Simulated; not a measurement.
# Na2Sc2Se4, LDA: a self-consistent calculation at fixed positions

Program: an electronic-structure code (development build), plane waves with its own PAW datasets. The cell is a slab in vacuum. It was generated, and needn't be a real material.

## Input

Lengths are in Å, energies in eV and positions fractional. Keys for the starting density, mixing and convergence are left out.

```yaml
crystal:
  lattice:
    - [4.077704, 0.0, 0.0]
    - [0.255611, 7.497025, 0.0]
    - [0.0, 0.0, 17.742178]
  atoms:
    - { symbol: Na, position: [0.570072, 0.88901, 0.132352] }
    - { symbol: Na, position: [0.154729, 0.712699, 0.314885] }
    - { symbol: Sc, position: [0.14641, 0.392536, 0.13638] }
    - { symbol: Sc, position: [0.663047, 0.217431, 0.316309] }
    - { symbol: Se, position: [0.110194, 0.701005, 0.055973] }
    - { symbol: Se, position: [0.60185, 0.497536, 0.226463] }
    - { symbol: Se, position: [0.616429, 0.251066, 0.04394] }
    - { symbol: Se, position: [0.099674, 0.069689, 0.225938] }
kpoints:
  mp_grid: { grid: [5, 3, 1], shift: [0.0, 0.0, 0.0] }
magnetization:
  spin_polarized: false
scf:
  occupations: { method: fermi_dirac }
  lower_state_search: "off"
hamiltonian:
  pseudopotentials: { kind: paw }
  xc: lda
basis:
  ecutwfc: 420
```

## Result

- Free energy: -28649.4732 eV per cell, -3581.1841 eV per atom (its zero depends on the PAW datasets)
- Energy extrapolated to zero smearing: -28649.3413 eV per cell
- Valence electrons: 104
- k-points at the start of the run: 8
- Spin: not polarised

Electrons near each atom are the smooth valence density's integral over a sphere (radii in Å: Na 1.40, Sc 1.40, Se 1.40). The spheres may overlap, only waves up to 11 Å⁻¹ are summed, and the values aren't ionic charges.

| Atom | Electrons |
|---|---|
| Na 1 | 8.32 |
| Na 2 | 8.18 |
| Sc 3 | 9.48 |
| Sc 4 | 9.40 |
| Se 5 | 14.78 |
| Se 6 | 15.09 |
| Se 7 | 14.80 |
| Se 8 | 14.98 |

Long-wave Fourier components of the smooth valence density, as its integral over the cell times exp(-iG·r), in electrons:

| h k l | d, Å | Re | Im |
|---|---|---|---|
| 0 0 1 | 17.742 | 40.2 | -73.6 |
| 0 0 2 | 8.871 | -19.3 | -31.8 |
| 0 1 0 | 7.497 | -7.24 | -9.49 |
| 0 1 1 | 6.906 | -12.5 | 2.28 |
| 0 1 -1 | 6.906 | 2.31 | -5.56 |
| 0 0 3 | 5.914 | 6.38 | -1.13 |
| 0 1 2 | 5.726 | -1.65 | 9.20 |
| 0 1 -2 | 5.726 | -1.51 | 1.14 |
| 0 1 3 | 4.643 | 5.83 | 1.80 |
| 0 1 -3 | 4.643 | -7.72 | -2.84 |
| 0 0 4 | 4.436 | 13.8 | -22.1 |
| 1 0 0 | 4.075 | -1.36 | -2.07 |
| 1 0 1 | 3.972 | -3.64 | -1.20 |
| 1 0 -1 | 3.972 | 0.88 | -1.87 |

This state isn't known to be the ground state.
